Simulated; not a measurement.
# FeF6Pt2Na, HSE06: a self-consistent calculation at fixed positions

Program: an electronic-structure code (development build), plane waves with its own PAW datasets. The cell is a known structure type with other elements put in, at an estimated volume. It was generated, and needn't be a real material.

## Input

Lengths are in Å, energies in eV and positions fractional. Keys for the starting density, mixing and convergence are left out.

```yaml
crystal:
  lattice:
    - [0.0, 3.696932, 3.696932]
    - [3.696932, 0.0, 3.696932]
    - [3.696932, 3.696932, 0.0]
  atoms:
    - { symbol: Fe, position: [0.0, 0.0, 0.0] }
    - { symbol: F, position: [0.7716, 0.2284, 0.2284] }
    - { symbol: F, position: [0.2284, 0.7716, 0.2284] }
    - { symbol: F, position: [0.2284, 0.7716, 0.7716] }
    - { symbol: F, position: [0.7716, 0.2284, 0.7716] }
    - { symbol: F, position: [0.2284, 0.2284, 0.7716] }
    - { symbol: F, position: [0.7716, 0.7716, 0.2284] }
    - { symbol: Pt, position: [0.25, 0.25, 0.25] }
    - { symbol: Pt, position: [0.75, 0.75, 0.75] }
    - { symbol: Na, position: [0.5, 0.5, 0.5] }
kpoints:
  mp_grid: { grid: [3, 3, 3], shift: [0, 0, 0] }
magnetization:
  spin_polarized: false
scf:
  occupations: { method: gaussian, width: 0.225 }
hamiltonian:
  pseudopotentials: { kind: paw }
  xc: hse06
basis:
  ecutwfc: 420
```

## Result

The hybrid ran on the mesh above. Its free energy and density were then corrected to a 4×4×4 mesh, by adding the change that a PBE run showed between the two meshes.

- Free energy: -35852.5832 eV per cell, -3585.2583 eV per atom (its zero depends on the PAW datasets)
- Valence electrons: 103
- k-points at the start of the run: 4
- Spin: not polarised

Electrons near each atom are the smooth valence density's integral over a sphere (radii in Å: Fe 1.40, F 0.96, Pt 1.40, Na 1.40). The spheres may overlap, only waves up to 11 Å⁻¹ are summed, and the values aren't ionic charges.

| Atom | Electrons |
|---|---|
| Fe 1 | 20.48 |
| F 2 | 6.86 |
| F 3 | 6.86 |
| F 4 | 6.86 |
| F 5 | 6.86 |
| F 6 | 6.86 |
| F 7 | 6.86 |
| Pt 8 | 16.55 |
| Pt 9 | 16.55 |
| Na 10 | 9.42 |

Long-wave Fourier components of the smooth valence density, as its integral over the cell times exp(-iG·r), in electrons:

| h k l | d, Å | Re | Im |
|---|---|---|---|
| 0 0 1 | 4.269 | 10.6 | 0.00 |
| 0 1 0 | 4.269 | 10.6 | 0.00 |
| 1 0 0 | 4.269 | 10.6 | 0.00 |
| 1 1 1 | 4.269 | 10.6 | 0.00 |
| 0 1 1 | 3.697 | 6.53 | 0.00 |
| 1 0 1 | 3.697 | 6.53 | 0.00 |
| 1 1 0 | 3.697 | 6.53 | 0.00 |
| 0 1 -1 | 2.614 | 26.4 | 0.00 |
| 1 0 -1 | 2.614 | 26.4 | 0.00 |
| 1 1 2 | 2.614 | 26.4 | 0.00 |
| 1 2 1 | 2.614 | 26.4 | 0.00 |
| 1 -1 0 | 2.614 | 26.4 | 0.00 |
| 2 1 1 | 2.614 | 26.4 | 0.00 |
| 0 1 2 | 2.229 | 2.41 | 0.00 |

This state isn't known to be the ground state.
